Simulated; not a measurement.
# DyF2, r2SCAN +U with spin-orbit coupling: a self-consistent calculation at fixed positions

Program: an electronic-structure code (development build), plane waves with its own PAW datasets. The cell is a known structure type with other elements put in, at an estimated volume, with no exact symmetry. It was generated, and needn't be a real material.

## Input

Lengths are in Å, energies in eV and positions fractional. Keys for the starting density, mixing and convergence are left out.

```yaml
crystal:
  lattice:
    - [0.0, 2.89196674, 2.89196674]
    - [2.89196674, 0.0, 2.89196674]
    - [2.89196674, 2.89196674, 0.0]
  atoms:
    - { symbol: Dy, position: [0.011646939, 0.002490681, 0.98201517] }
    - { symbol: F, position: [0.273253546, 0.243256791, 0.242264317] }
    - { symbol: F, position: [0.739213262, 0.726856866, 0.775086842] }
kpoints:
  mp_grid: { grid: [5, 5, 5], shift: [0.0, 0.0, 0.0] }
magnetization:
  noncollinear: true
  spin_orbit: true
scf:
  occupations: { method: gaussian, width: 0.011 }
hamiltonian:
  pseudopotentials: { kind: paw_fr }
  xc: r2scan
  hubbard:
    projectors: all-electron-ortho-atomic
    sites: [{ species: Dy, l: f, u_eff: 4.05 }]
basis:
  ecutwfc: 500
```

## Result

- Free energy: -12218.4222 eV per cell, -4072.8074 eV per atom (its zero depends on the PAW datasets)
- Energy extrapolated to zero smearing: -12218.4222 eV per cell
- Valence electrons: 34
- k-points at the start of the run: 63
- Spin: spinor wavefunctions, with every site's spin moment under 0.01 μB

Electrons near each atom are the smooth valence density's integral over a sphere (radii in Å: Dy 1.40, F 0.96). The spheres may overlap, only waves up to 11 Å⁻¹ are summed, and the values aren't ionic charges.

| Atom | Electrons |
|---|---|
| Dy 1 | 17.89 |
| F 2 | 6.74 |
| F 3 | 6.74 |

Eigenvalues of the Hubbard occupation matrices (spin and orbital together):

- Dy 1 4f: 0.00 0.00 0.01 0.01 0.99 0.99 0.99 0.99 1.00 1.00 1.00 1.00 1.00 1.00

Long-wave Fourier components of the smooth valence density, as its integral over the cell times exp(-iG·r), in electrons:

| h k l | d, Å | Re | Im |
|---|---|---|---|
| 0 0 1 | 3.339 | 14.9 | 1.48 |
| 0 1 0 | 3.339 | 13.2 | -0.27 |
| 1 0 0 | 3.339 | 12.5 | -0.96 |
| 1 1 1 | 3.339 | 14.4 | 0.33 |
| 0 1 1 | 2.892 | 1.61 | 0.79 |
| 1 0 1 | 2.892 | 1.69 | 1.52 |
| 1 1 0 | 2.892 | 1.75 | -1.71 |
| 0 1 -1 | 2.045 | 17.1 | 0.04 |
| 1 0 -1 | 2.045 | 17.0 | -1.56 |
| 1 1 2 | 2.045 | 17.2 | 0.80 |
| 1 2 1 | 2.045 | 17.2 | 0.85 |
| 1 -1 0 | 2.045 | 17.2 | -1.61 |
| 2 1 1 | 2.045 | 17.2 | -0.76 |
| 0 1 2 | 1.744 | 6.13 | 1.54 |

A later search on this cell and these settings reached a state 1502 meV per atom lower, so the state above isn't the ground state. An open f shell has many self-consistent states, and a run often ends in a higher one.
